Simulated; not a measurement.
# SYb, PBE: a self-consistent calculation at fixed positions

Program: an electronic-structure code (development build), plane waves with its own PAW datasets. The cell is a known structure type with other elements put in, then strained and with its atoms displaced. It was generated, and needn't be a real material.

## Input

Lengths are in Å, energies in eV and positions fractional. Keys for the starting density, mixing and convergence are left out.

```yaml
crystal:
  lattice:
    - [-0.065801, 2.804599, 2.746321]
    - [2.683981, -0.032774, 2.713295]
    - [2.640584, 2.728175, 0.010623]
  atoms:
    - { symbol: S, position: [0.944881, 0.982427, 0.097976] }
    - { symbol: Yb, position: [0.544615, 0.543733, 0.509713] }
kpoints:
  mp_grid: { grid: [6, 6, 6], shift: [0.5, 0.0, 0.0] }
magnetization:
  spin_polarized: false
scf:
  occupations: { method: fermi_dirac }
  lower_state_search: "off"
hamiltonian:
  pseudopotentials: { kind: paw }
  xc: pbe
basis:
  ecutwfc: 420
```

## Result

- Free energy: -14700.5125 eV per cell, -7350.2562 eV per atom (its zero depends on the PAW datasets)
- Energy extrapolated to zero smearing: -14700.4942 eV per cell
- Valence electrons: 30
- k-points at the start of the run: 108
- Spin: not polarised

Electrons near each atom are the smooth valence density's integral over a sphere (radii in Å: S 1.32, Yb 1.40). The spheres may overlap, only waves up to 11 Å⁻¹ are summed, and the values aren't ionic charges.

| Atom | Electrons |
|---|---|
| S 1 | 5.62 |
| Yb 2 | 22.33 |

Long-wave Fourier components of the smooth valence density, as its integral over the cell times exp(-iG·r), in electrons:

| h k l | d, Å | Re | Im |
|---|---|---|---|
| 1 0 0 | 3.223 | -13.7 | 5.82 |
| 0 1 0 | 3.172 | -13.4 | 4.97 |
| 1 1 1 | 3.122 | -10.9 | 9.32 |
| 0 0 1 | 3.106 | -14.5 | -0.66 |
| 1 0 1 | 2.781 | 17.1 | -5.90 |
| 1 1 0 | 2.724 | 15.1 | -7.14 |
| 0 1 1 | 2.693 | 16.5 | -6.14 |
| 1 -1 0 | 1.974 | 12.5 | 0.12 |
| 2 1 1 | 1.961 | 7.98 | -8.94 |
| 0 1 -1 | 1.931 | 11.7 | -1.97 |
| 1 0 -1 | 1.923 | 11.5 | -1.93 |
| 1 2 1 | 1.908 | 7.69 | -8.78 |
| 1 1 2 | 1.897 | 9.20 | -7.47 |
| 2 0 1 | 1.696 | -7.68 | 5.72 |

This state isn't known to be the ground state.
